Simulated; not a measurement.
# Nb3Mn3Si3, PBE: a self-consistent calculation at fixed positions

Program: an electronic-structure code (development build), plane waves with its own PAW datasets. The cell is strained, with displaced atoms. It was generated, and needn't be a real material.

## Input

Lengths are in Å, energies in eV and positions fractional. Keys for the starting density, mixing and convergence are left out.

```yaml
crystal:
  lattice:
    - [6.367943, 0.002669, 0.002535]
    - [-3.18166, 5.5153, -0.002456]
    - [0.001404, -0.00076, 3.528085]
  atoms:
    - { symbol: Nb, position: [0.570665, 0.986667, 0.520529] }
    - { symbol: Nb, position: [0.404342, 0.402594, 0.549965] }
    - { symbol: Nb, position: [0.016974, 0.59326, 0.466862] }
    - { symbol: Mn, position: [0.251374, 0.995691, 0.004075] }
    - { symbol: Mn, position: [0.724685, 0.740794, 0.039796] }
    - { symbol: Mn, position: [0.020538, 0.245273, 0.017241] }
    - { symbol: Si, position: [0.328879, 0.666027, 0.000573] }
    - { symbol: Si, position: [0.642683, 0.312867, 0.004396] }
    - { symbol: Si, position: [0.991623, 0.001644, 0.503108] }
kpoints:
  mp_grid: { grid: [3, 3, 5], shift: [0.5, 0.5, 0.0] }
magnetization:
  spin_polarized: false
scf:
  occupations: { method: gaussian, width: 0.0312 }
  lower_state_search: "off"
hamiltonian:
  pseudopotentials: { kind: paw }
  xc: pbe
basis:
  ecutwfc: 420
```

## Result

- Free energy: -27264.6896 eV per cell, -3029.4100 eV per atom (its zero depends on the PAW datasets)
- Energy extrapolated to zero smearing: -27264.6866 eV per cell
- Valence electrons: 96
- k-points at the start of the run: 23
- Spin: not polarised

Electrons near each atom are the smooth valence density's integral over a sphere (radii in Å: Nb 1.40, Mn 1.40, Si 1.40). The spheres may overlap, only waves up to 11 Å⁻¹ are summed, and the values aren't ionic charges.

| Atom | Electrons |
|---|---|
| Nb 1 | 11.54 |
| Nb 2 | 11.56 |
| Nb 3 | 11.44 |
| Mn 4 | 15.12 |
| Mn 5 | 14.95 |
| Mn 6 | 15.04 |
| Si 7 | 4.29 |
| Si 8 | 3.99 |
| Si 9 | 4.14 |

Long-wave Fourier components of the smooth valence density, as its integral over the cell times exp(-iG·r), in electrons:

| h k l | d, Å | Re | Im |
|---|---|---|---|
| 1 0 0 | 5.517 | 2.97 | -4.61 |
| 0 1 0 | 5.517 | 6.38 | 0.81 |
| 1 -1 0 | 5.513 | 6.99 | 1.66 |
| 0 0 1 | 3.528 | 12.3 | -2.55 |
| 1 1 0 | 3.186 | -17.4 | -9.54 |
| 2 -1 0 | 3.184 | -15.3 | 9.21 |
| 1 -2 0 | 3.184 | -15.2 | -4.88 |
| 1 0 1 | 2.973 | 13.8 | -5.11 |
| 1 -1 1 | 2.973 | 14.3 | 0.37 |
| 0 1 -1 | 2.973 | 8.74 | -0.76 |
| 1 0 -1 | 2.972 | 8.17 | 4.09 |
| 0 1 1 | 2.972 | 15.5 | -0.36 |
| 1 -1 -1 | 2.970 | 14.3 | 0.60 |
| 2 0 0 | 2.759 | 2.56 | -5.85 |

This state isn't known to be the ground state.
